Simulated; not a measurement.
# TlHgN3O6, a composed functional: a self-consistent calculation at fixed positions

Program: an electronic-structure code (development build), plane waves with its own PAW datasets. The cell matches entry 1010351 of the Crystallography Open Database, at 1.048 times its volume per atom.

## Input

Lengths are in Å, energies in eV and positions fractional. Keys for the starting density, mixing and convergence are left out.

```yaml
crystal:
  lattice:
    - [5.470229, 0.0, 0.0]
    - [0.0, 5.470229, 0.0]
    - [0.0, 0.0, 5.470229]
  atoms:
    - { symbol: Tl, position: [0.0, 0.0, 0.0] }
    - { symbol: Hg, position: [0.5, 0.5, 0.5] }
    - { symbol: "N", position: [0.0, 0.5, 0.5] }
    - { symbol: "N", position: [0.5, 0.0, 0.5] }
    - { symbol: "N", position: [0.5, 0.5, 0.0] }
    - { symbol: O, position: [0.0, 0.24, 0.5] }
    - { symbol: O, position: [0.0, 0.76, 0.5] }
    - { symbol: O, position: [0.5, 0.0, 0.24] }
    - { symbol: O, position: [0.5, 0.0, 0.76] }
    - { symbol: O, position: [0.24, 0.5, 0.0] }
    - { symbol: O, position: [0.76, 0.5, 0.0] }
kpoints:
  mp_grid: { grid: [4, 4, 4], shift: [0.0, 0.0, 0.0] }
magnetization:
  spin_polarized: false
scf:
  occupations: { method: fermi_dirac }
  lower_state_search: "off"
hamiltonian:
  pseudopotentials: { kind: paw }
  xc: { exchange: r2scan, correlation: pbesol }
total_charge: -2
basis:
  ecutwfc: 500
```

## Result

- Free energy: -29851.6661 eV per cell, -2713.7878 eV per atom (its zero depends on the PAW datasets)
- Energy extrapolated to zero smearing: -29851.4107 eV per cell
- Valence electrons: 86
- k-points at the start of the run: 11
- Spin: not polarised

Electrons near each atom are the smooth valence density's integral over a sphere (radii in Å: Tl 1.40, Hg 1.40, N 1.02, O 0.95). The spheres may overlap, only waves up to 11 Å⁻¹ are summed, and the values aren't ionic charges.

| Atom | Electrons |
|---|---|
| Tl 1 | 11.17 |
| Hg 2 | 18.60 |
| N 3 | 5.10 |
| N 4 | 5.10 |
| N 5 | 5.10 |
| O 6 | 5.62 |
| O 7 | 5.62 |
| O 8 | 5.62 |
| O 9 | 5.62 |
| O 10 | 5.62 |
| O 11 | 5.62 |

Long-wave Fourier components of the smooth valence density, as its integral over the cell times exp(-iG·r), in electrons:

| h k l | d, Å | Re | Im |
|---|---|---|---|
| 0 0 1 | 5.470 | -10.4 | 0.00 |
| 0 1 0 | 5.470 | -10.4 | 0.00 |
| 1 0 0 | 5.470 | -10.4 | 0.00 |
| 0 1 1 | 3.868 | 9.80 | 0.00 |
| 0 1 -1 | 3.868 | 9.80 | 0.00 |
| 1 0 1 | 3.868 | 9.80 | 0.00 |
| 1 0 -1 | 3.868 | 9.80 | 0.00 |
| 1 1 0 | 3.868 | 9.80 | 0.00 |
| 1 -1 0 | 3.868 | 9.80 | 0.00 |
| 1 1 1 | 3.158 | 2.30 | 0.00 |
| 1 1 -1 | 3.158 | 2.30 | 0.00 |
| 1 -1 1 | 3.158 | 2.30 | 0.00 |
| 1 -1 -1 | 3.158 | 2.30 | 0.00 |
| 0 0 2 | 2.735 | 34.5 | 0.00 |

This state isn't known to be the ground state.
